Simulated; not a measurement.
# Pb4As2O6Cl4, r2SCAN: a self-consistent calculation at fixed positions

Program: an electronic-structure code (development build), plane waves with its own PAW datasets. The cell is strained, with displaced atoms. It was generated, and needn't be a real material.

## Input

Lengths are in Å, energies in eV and positions fractional. Keys for the starting density, mixing and convergence are left out.

```yaml
crystal:
  lattice:
    - [6.474389, -0.013323, 0.054891]
    - [-0.011484, 5.649299, 0.045014]
    - [-0.03346, 0.075941, 9.471955]
  atoms:
    - { symbol: Pb, position: [0.29977, 0.255864, 0.464352] }
    - { symbol: Pb, position: [0.72565, 0.746937, 0.546668] }
    - { symbol: Pb, position: [0.565282, 0.213837, 0.830044] }
    - { symbol: Pb, position: [0.481825, 0.731062, 0.158865] }
    - { symbol: As, position: [0.773622, 0.228134, 0.299936] }
    - { symbol: As, position: [0.227805, 0.748215, 0.687813] }
    - { symbol: O, position: [0.734437, 0.209495, 0.120729] }
    - { symbol: O, position: [0.263536, 0.712227, 0.88562] }
    - { symbol: O, position: [0.610175, 0.024984, 0.35935] }
    - { symbol: O, position: [0.408438, 0.515839, 0.643499] }
    - { symbol: O, position: [0.377108, 0.990508, 0.634953] }
    - { symbol: O, position: [0.580793, 0.512005, 0.352267] }
    - { symbol: Cl, position: [0.227725, 0.246501, 0.084054] }
    - { symbol: Cl, position: [0.743206, 0.787988, 0.899066] }
    - { symbol: Cl, position: [0.89059, 0.250445, 0.658364] }
    - { symbol: Cl, position: [0.120553, 0.710954, 0.337499] }
kpoints:
  mp_grid: { grid: [3, 3, 2], shift: [0.0, 0.0, 0.0] }
magnetization:
  spin_polarized: false
scf:
  occupations: { method: fermi_dirac }
  lower_state_search: "off"
hamiltonian:
  pseudopotentials: { kind: paw }
  xc: r2scan
basis:
  ecutwfc: 500
```

## Result

- Free energy: -65159.5375 eV per cell, -4072.4711 eV per atom (its zero depends on the PAW datasets)
- Energy extrapolated to zero smearing: -65159.3738 eV per cell
- Valence electrons: 150
- k-points at the start of the run: 10
- Spin: not polarised

Electrons near each atom are the smooth valence density's integral over a sphere (radii in Å: Pb 1.40, As 1.40, O 0.95, Cl 1.28). The spheres may overlap, only waves up to 11 Å⁻¹ are summed, and the values aren't ionic charges.

| Atom | Electrons |
|---|---|
| Pb 1 | 11.84 |
| Pb 2 | 11.75 |
| Pb 3 | 11.75 |
| Pb 4 | 11.74 |
| As 5 | 15.32 |
| As 6 | 14.98 |
| O 7 | 5.62 |
| O 8 | 5.46 |
| O 9 | 5.83 |
| O 10 | 5.70 |
| O 11 | 5.78 |
| O 12 | 5.60 |
| Cl 13 | 6.08 |
| Cl 14 | 6.17 |
| Cl 15 | 6.22 |
| Cl 16 | 6.19 |

Long-wave Fourier components of the smooth valence density, as its integral over the cell times exp(-iG·r), in electrons:

| h k l | d, Å | Re | Im |
|---|---|---|---|
| 0 0 1 | 9.471 | -23.4 | 0.97 |
| 1 0 0 | 6.474 | -33.4 | 2.68 |
| 0 1 0 | 5.649 | 2.27 | 0.43 |
| 1 0 1 | 5.357 | 17.5 | 3.00 |
| 1 0 -1 | 5.332 | -19.0 | 1.65 |
| 0 1 1 | 4.886 | -13.7 | 1.04 |
| 0 1 -1 | 4.818 | 17.8 | -1.82 |
| 0 0 2 | 4.736 | -14.2 | -3.11 |
| 1 -1 0 | 4.265 | -17.0 | 8.33 |
| 1 1 0 | 4.248 | 16.5 | 6.29 |
| 1 -1 -1 | 3.902 | -20.1 | 7.55 |
| 1 1 1 | 3.898 | -0.99 | -1.67 |
| 1 -1 1 | 3.876 | 3.57 | 2.03 |
| 1 1 -1 | 3.854 | 15.1 | 0.53 |

This state isn't known to be the ground state.
